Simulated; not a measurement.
# GaNH4, a composed functional: a self-consistent calculation at fixed positions

Program: an electronic-structure code (development build), plane waves with its own PAW datasets. The system is an isolated atom, molecule or cluster in a periodic box.

## Input

Lengths are in Å, energies in eV and positions fractional. Keys for the starting density, mixing and convergence are left out.

```yaml
crystal:
  lattice:
    - [13.069207, 0.0, 0.0]
    - [0.0, 11.351426, 0.0]
    - [0.0, 0.0, 11.150368]
  atoms:
    - { symbol: Ga, position: [0.468263143, 0.425336085, 0.512899325] }
    - { symbol: "N", position: [0.574801854, 0.512606347, 0.490882845] }
    - { symbol: H, position: [0.549252623, 0.574663915, 0.433005547] }
    - { symbol: H, position: [0.609323882, 0.556711106, 0.566994453] }
    - { symbol: H, position: [0.630568925, 0.467852715, 0.440501435] }
    - { symbol: H, position: [0.369431075, 0.473385339, 0.451432056] }
kpoints:
  mp_grid: { grid: [1, 1, 1], shift: [0.0, 0.0, 0.0] }
magnetization:
  spin_polarized: false
scf:
  occupations: { method: fermi_dirac }
  lower_state_search: "off"
hamiltonian:
  pseudopotentials: { kind: paw }
  xc: { exchange: { slater: 0.69, rpw86: 0.31 }, correlation: pbe }
basis:
  ecutwfc: 420
```

## Result

- Free energy: -4148.1677 eV per cell, -691.3613 eV per atom (its zero depends on the PAW datasets)
- Energy extrapolated to zero smearing: -4148.1628 eV per cell
- Valence electrons: 22
- k-points at the start of the run: 1
- Spin: not polarised

Electrons near each atom are the smooth valence density's integral over a sphere (radii in Å: Ga 1.40, N 1.02, H 0.66). The spheres may overlap, only waves up to 11 Å⁻¹ are summed, and the values aren't ionic charges.

| Atom | Electrons |
|---|---|
| Ga 1 | 12.69 |
| N 2 | 5.58 |
| H 3 | 0.96 |
| H 4 | 0.81 |
| H 5 | 0.87 |
| H 6 | 0.67 |

Long-wave Fourier components of the smooth valence density, as its integral over the cell times exp(-iG·r), in electrons:

| h k l | d, Å | Re | Im |
|---|---|---|---|
| 1 0 0 | 13.069 | -19.8 | 0.28 |
| 0 1 0 | 11.351 | -19.5 | -5.25 |
| 0 0 1 | 11.150 | -20.9 | 0.24 |
| 1 1 0 | 8.570 | 16.0 | 4.57 |
| 1 -1 0 | 8.570 | 19.1 | -5.49 |
| 1 0 1 | 8.483 | 19.0 | -0.62 |
| 1 0 -1 | 8.483 | 18.7 | 0.17 |
| 0 1 1 | 7.955 | 19.2 | 4.96 |
| 0 1 -1 | 7.955 | 18.1 | 5.11 |
| 1 1 1 | 6.795 | -16.0 | -4.29 |
| 1 1 -1 | 6.795 | -14.6 | -4.56 |
| 1 -1 1 | 6.795 | -17.8 | 5.57 |
| 1 -1 -1 | 6.795 | -18.7 | 4.91 |
| 2 0 0 | 6.535 | 14.4 | -0.10 |

This state isn't known to be the ground state.
